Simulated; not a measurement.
# Hg3Ge2S8K2, r2SCAN: a self-consistent calculation at fixed positions

Program: an electronic-structure code (development build), plane waves with its own PAW datasets. The cell is strained, with displaced atoms. It was generated, and needn't be a real material.

## Input

Lengths are in Å, energies in eV and positions fractional. Keys for the starting density, mixing and convergence are left out.

```yaml
crystal:
  lattice:
    - [4.814116, 4.066516, 0.074334]
    - [4.785725, -4.033934, -0.11788]
    - [0.825376, -0.21879, -9.330195]
  atoms:
    - { symbol: Hg, position: [0.633712, 0.360236, 0.524674] }
    - { symbol: Hg, position: [0.13504, 0.828262, 0.508175] }
    - { symbol: Hg, position: [0.462893, 0.553313, 0.025019] }
    - { symbol: Ge, position: [0.10564, 0.448937, 0.268688] }
    - { symbol: Ge, position: [0.603282, 0.905217, 0.718737] }
    - { symbol: S, position: [0.210081, 0.2398, 0.465174] }
    - { symbol: S, position: [0.707043, 0.792595, 0.529029] }
    - { symbol: S, position: [0.270535, 0.276394, 0.061661] }
    - { symbol: S, position: [0.737679, 0.7476, 0.937817] }
    - { symbol: S, position: [0.744496, 0.402885, 0.251705] }
    - { symbol: S, position: [0.622191, 0.212808, 0.75113] }
    - { symbol: S, position: [0.165252, 0.78969, 0.267476] }
    - { symbol: S, position: [0.239741, 0.825535, 0.753718] }
    - { symbol: K, position: [0.627519, 0.931705, 0.203669] }
    - { symbol: K, position: [0.083962, 0.34191, 0.768497] }
kpoints:
  mp_grid: { grid: [3, 3, 2], shift: [0.5, 0.5, 0.5] }
magnetization:
  spin_polarized: false
scf:
  occupations: { method: methfessel_paxton, width: 0.0181 }
  lower_state_search: "off"
hamiltonian:
  pseudopotentials: { kind: paw }
  xc: r2scan
basis:
  ecutwfc: 500
```

## Result

- Free energy: -60428.1156 eV per cell, -4028.5410 eV per atom (its zero depends on the PAW datasets)
- Energy extrapolated to zero smearing: -60428.1156 eV per cell
- Valence electrons: 154
- k-points at the start of the run: 9
- Spin: not polarised

Electrons near each atom are the smooth valence density's integral over a sphere (radii in Å: Hg 1.40, Ge 1.40, S 1.32, K 1.40). The spheres may overlap, only waves up to 11 Å⁻¹ are summed, and the values aren't ionic charges.

| Atom | Electrons |
|---|---|
| Hg 1 | 18.65 |
| Hg 2 | 18.74 |
| Hg 3 | 18.76 |
| Ge 4 | 13.12 |
| Ge 5 | 13.70 |
| S 6 | 5.38 |
| S 7 | 5.55 |
| S 8 | 5.40 |
| S 9 | 5.39 |
| S 10 | 5.28 |
| S 11 | 5.74 |
| S 12 | 5.46 |
| S 13 | 5.32 |
| K 14 | 7.88 |
| K 15 | 7.86 |

Long-wave Fourier components of the smooth valence density, as its integral over the cell times exp(-iG·r), in electrons:

| h k l | d, Å | Re | Im |
|---|---|---|---|
| 0 0 1 | 9.319 | -20.8 | 0.91 |
| 1 0 0 | 6.211 | -18.1 | -3.57 |
| 0 1 0 | 6.143 | -16.9 | 9.08 |
| 0 1 1 | 5.371 | -17.3 | 21.1 |
| 1 0 1 | 5.226 | -28.1 | -14.8 |
| 1 0 -1 | 5.112 | -6.13 | 9.17 |
| 0 1 -1 | 4.917 | -11.5 | -15.5 |
| 1 1 0 | 4.779 | 9.16 | 5.85 |
| 0 0 2 | 4.659 | 9.61 | -13.8 |
| 1 1 1 | 4.423 | -10.1 | -4.25 |
| 1 1 -1 | 4.101 | -17.9 | -3.80 |
| 1 -1 0 | 4.047 | -3.34 | 4.01 |
| 0 1 2 | 3.896 | -13.0 | 3.46 |
| 1 -1 -1 | 3.778 | 20.0 | 33.3 |

This state isn't known to be the ground state.
